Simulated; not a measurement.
# Sb2Cl4Cu2S2, PBE: a self-consistent calculation at fixed positions

Program: an electronic-structure code (development build), plane waves with its own PAW datasets. The cell is a known structure type with other elements put in, then strained and with its atoms displaced. It was generated, and needn't be a real material.

## Input

Lengths are in Å, energies in eV and positions fractional. Keys for the starting density, mixing and convergence are left out.

```yaml
crystal:
  lattice:
    - [3.748281, -0.006878, -0.08328]
    - [1.885218, -6.267517, 0.012312]
    - [0.180387, 0.072552, -7.969835]
  atoms:
    - { symbol: Sb, position: [0.296925, 0.397532, 0.746027] }
    - { symbol: Sb, position: [0.714609, 0.598018, 0.251286] }
    - { symbol: Cl, position: [0.361762, 0.3014, 0.435445] }
    - { symbol: Cl, position: [0.638062, 0.711403, 0.935458] }
    - { symbol: Cl, position: [0.649191, 0.705862, 0.56546] }
    - { symbol: Cl, position: [0.351348, 0.299131, 0.060999] }
    - { symbol: Cu, position: [0.003328, 0.998569, 0.496931] }
    - { symbol: Cu, position: [0.99277, 0.001713, 0.003652] }
    - { symbol: S, position: [0.934558, 0.120097, 0.744776] }
    - { symbol: S, position: [0.064135, 0.877819, 0.244557] }
kpoints:
  mp_grid: { grid: [5, 3, 3], shift: [0.5, 0.0, 0.5] }
magnetization:
  spin_polarized: false
scf:
  occupations: { method: fermi_dirac }
  lower_state_search: "off"
hamiltonian:
  pseudopotentials: { kind: paw }
  xc: pbe
basis:
  ecutwfc: 420
```

## Result

- Free energy: -32345.1595 eV per cell, -3234.5159 eV per atom (its zero depends on the PAW datasets)
- Energy extrapolated to zero smearing: -32345.1592 eV per cell
- Valence electrons: 108
- k-points at the start of the run: 23
- Spin: not polarised

Electrons near each atom are the smooth valence density's integral over a sphere (radii in Å: Sb 1.40, Cl 1.28, Cu 1.40, S 1.32). The spheres may overlap, only waves up to 11 Å⁻¹ are summed, and the values aren't ionic charges.

| Atom | Electrons |
|---|---|
| Sb 1 | 12.99 |
| Sb 2 | 12.96 |
| Cl 3 | 6.27 |
| Cl 4 | 6.25 |
| Cl 5 | 6.25 |
| Cl 6 | 6.26 |
| Cu 7 | 18.85 |
| Cu 8 | 18.81 |
| S 9 | 5.62 |
| S 10 | 5.68 |

Long-wave Fourier components of the smooth valence density, as its integral over the cell times exp(-iG·r), in electrons:

| h k l | d, Å | Re | Im |
|---|---|---|---|
| 0 0 1 | 7.963 | -0.36 | -0.60 |
| 0 1 0 | 6.263 | 15.0 | -0.06 |
| 0 1 -1 | 4.966 | -11.3 | 0.30 |
| 0 1 1 | 4.881 | 12.3 | -0.32 |
| 0 0 2 | 3.982 | 16.7 | -0.87 |
| 1 1 0 | 3.593 | 20.4 | 0.86 |
| 1 0 0 | 3.584 | 21.7 | 0.60 |
| 0 1 -2 | 3.388 | 38.7 | 0.24 |
| 0 1 2 | 3.333 | 37.9 | -0.04 |
| 1 0 1 | 3.329 | 11.1 | -0.63 |
| 1 1 1 | 3.322 | -10.5 | -0.03 |
| 1 1 -1 | 3.229 | 10.3 | 0.84 |
| 1 0 -1 | 3.211 | -10.9 | 2.09 |
| 0 2 0 | 3.132 | 23.1 | 0.80 |

This state isn't known to be the ground state.
